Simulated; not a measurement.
# Re2F11Rb4, a composed functional: a self-consistent calculation at fixed positions

Program: an electronic-structure code (development build), plane waves with its own PAW datasets. The cell is a crystal's, with a point defect. It was generated, and needn't be a real material.

## Input

Lengths are in Å, energies in eV and positions fractional. Keys for the starting density, mixing and convergence are left out.

```yaml
crystal:
  lattice:
    - [2.884333, 4.989214, -0.011825]
    - [-2.913013, 4.995023, 4.555609]
    - [2.905879, -5.012402, 4.570196]
  atoms:
    - { symbol: Re, position: [0.005662, 0.011277, 0.004864] }
    - { symbol: Re, position: [0.966382, 0.559922, 0.521381] }
    - { symbol: F, position: [0.301297, 0.08099, 0.207392] }
    - { symbol: F, position: [0.798944, 0.790465, 0.450821] }
    - { symbol: F, position: [0.834137, 0.246783, 0.954758] }
    - { symbol: F, position: [0.839327, 0.030212, 0.170579] }
    - { symbol: F, position: [0.759855, 0.577228, 0.684632] }
    - { symbol: F, position: [0.114864, 0.450841, 0.285725] }
    - { symbol: F, position: [0.178338, 0.95838, 0.845428] }
    - { symbol: F, position: [0.14675, 0.762502, 0.043786] }
    - { symbol: F, position: [0.052423, 0.274301, 0.492753] }
    - { symbol: F, position: [0.703621, 0.477893, 0.307769] }
    - { symbol: F, position: [0.71954, 0.956972, 0.797266] }
    - { symbol: Rb, position: [0.396386, 0.782699, 0.501368] }
    - { symbol: Rb, position: [0.334894, 0.337224, 0.983883] }
    - { symbol: Rb, position: [0.691993, 0.675403, 0.036032] }
    - { symbol: Rb, position: [0.667304, 0.177409, 0.52631] }
kpoints:
  mp_grid: { grid: [4, 3, 3], shift: [0.0, 0.0, 0.0] }
magnetization:
  spin_polarized: false
scf:
  occupations: { method: fermi_dirac, width: 0.0141 }
  lower_state_search: "off"
hamiltonian:
  pseudopotentials: { kind: paw }
  xc: { exchange: r2scan, correlation: pbe }
total_charge: -2
basis:
  ecutwfc: 500
```

## Result

- Free energy: -43757.7349 eV per cell, -2573.9844 eV per atom (its zero depends on the PAW datasets)
- Energy extrapolated to zero smearing: -43757.7235 eV per cell
- Valence electrons: 145
- k-points at the start of the run: 19
- Spin: not polarised

Electrons near each atom are the smooth valence density's integral over a sphere (radii in Å: Re 1.40, F 0.96, Rb 1.40). The spheres may overlap, only waves up to 11 Å⁻¹ are summed, and the values aren't ionic charges.

| Atom | Electrons |
|---|---|
| Re 1 | 16.95 |
| Re 2 | 15.06 |
| F 3 | 6.85 |
| F 4 | 7.04 |
| F 5 | 7.04 |
| F 6 | 6.94 |
| F 7 | 6.88 |
| F 8 | 6.79 |
| F 9 | 6.99 |
| F 10 | 6.97 |
| F 11 | 6.84 |
| F 12 | 6.89 |
| F 13 | 6.89 |
| Rb 14 | 7.68 |
| Rb 15 | 7.53 |
| Rb 16 | 7.55 |
| Rb 17 | 7.54 |

Long-wave Fourier components of the smooth valence density, as its integral over the cell times exp(-iG·r), in electrons:

| h k l | d, Å | Re | Im |
|---|---|---|---|
| 0 0 1 | 6.757 | 3.67 | -7.57 |
| 0 1 0 | 6.753 | 5.84 | 3.72 |
| 0 1 -1 | 5.023 | 33.8 | -10.5 |
| 1 0 0 | 5.001 | 30.7 | 16.5 |
| 1 1 -1 | 4.996 | 32.2 | 1.93 |
| 1 0 -1 | 4.882 | 10.8 | -8.65 |
| 1 1 0 | 4.864 | -3.99 | -8.09 |
| 0 1 1 | 4.563 | 21.9 | -0.35 |
| 1 -1 0 | 3.502 | 5.32 | -3.68 |
| 1 1 -2 | 3.500 | 6.52 | 0.51 |
| 1 0 1 | 3.496 | -3.53 | -12.7 |
| 1 2 -1 | 3.492 | 0.88 | -6.63 |
| 0 0 2 | 3.378 | 27.6 | 0.93 |
| 0 2 0 | 3.377 | 14.0 | -5.09 |

This state isn't known to be the ground state.
